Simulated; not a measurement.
# PtF, a composed functional: a self-consistent calculation at fixed positions

Program: an electronic-structure code (development build), plane waves with its own PAW datasets. The cell is a known structure type with other elements put in, then strained and with its atoms displaced. It was generated, and needn't be a real material.

## Input

Lengths are in Å, energies in eV and positions fractional. Keys for the starting density, mixing and convergence are left out.

```yaml
crystal:
  lattice:
    - [0.000757, 2.245736, 2.239433]
    - [2.253756, 0.004075, 2.236114]
    - [2.254796, 2.243458, 0.003035]
  atoms:
    - { symbol: Pt, position: [0.047475, 0.95063, 0.007199] }
    - { symbol: F, position: [0.467151, 0.462773, 0.581472] }
kpoints:
  mp_grid: { grid: [4, 4, 4], shift: [0, 0, 0] }
magnetization:
  spin_polarized: false
scf:
  occupations: { method: fermi_dirac }
hamiltonian:
  pseudopotentials: { kind: paw }
  xc: { exchange: pbe, correlation: pbe, exx: { coeff: 0.139 } }
basis:
  ecutwfc: 420
```

## Result

The hybrid ran on the mesh above. Its free energy and density were then corrected to a 7×7×7 mesh, by adding the change that a PBE run showed between the two meshes.

- Free energy: -13325.8979 eV per cell, -6662.9489 eV per atom (its zero depends on the PAW datasets)
- Valence electrons: 25
- k-points at the start of the run: 36
- Spin: not polarised

Electrons near each atom are the smooth valence density's integral over a sphere (radii in Å: Pt 1.40, F 0.96). The spheres may overlap, only waves up to 11 Å⁻¹ are summed, and the values aren't ionic charges.

| Atom | Electrons |
|---|---|
| Pt 1 | 16.96 |
| F 2 | 6.78 |

Long-wave Fourier components of the smooth valence density, as its integral over the cell times exp(-iG·r), in electrons:

| h k l | d, Å | Re | Im |
|---|---|---|---|
| 1 1 1 | 2.594 | 4.49 | 0.04 |
| 1 0 0 | 2.593 | 4.15 | -3.73 |
| 0 0 1 | 2.590 | 5.07 | 1.95 |
| 0 1 0 | 2.588 | 4.15 | 1.72 |
| 0 1 1 | 2.254 | 11.8 | 0.87 |
| 1 0 1 | 2.243 | 11.5 | -3.92 |
| 1 1 0 | 2.236 | 11.7 | 1.93 |
| 1 1 2 | 1.590 | 6.43 | -1.92 |
| 1 -1 0 | 1.589 | 6.19 | -2.37 |
| 1 0 -1 | 1.588 | 6.05 | 0.91 |
| 1 2 1 | 1.587 | 6.75 | 1.57 |
| 2 1 1 | 1.586 | 6.61 | -0.90 |
| 0 1 -1 | 1.581 | 5.79 | 3.32 |
| 1 2 2 | 1.358 | 0.29 | 1.31 |

This state isn't known to be the ground state.
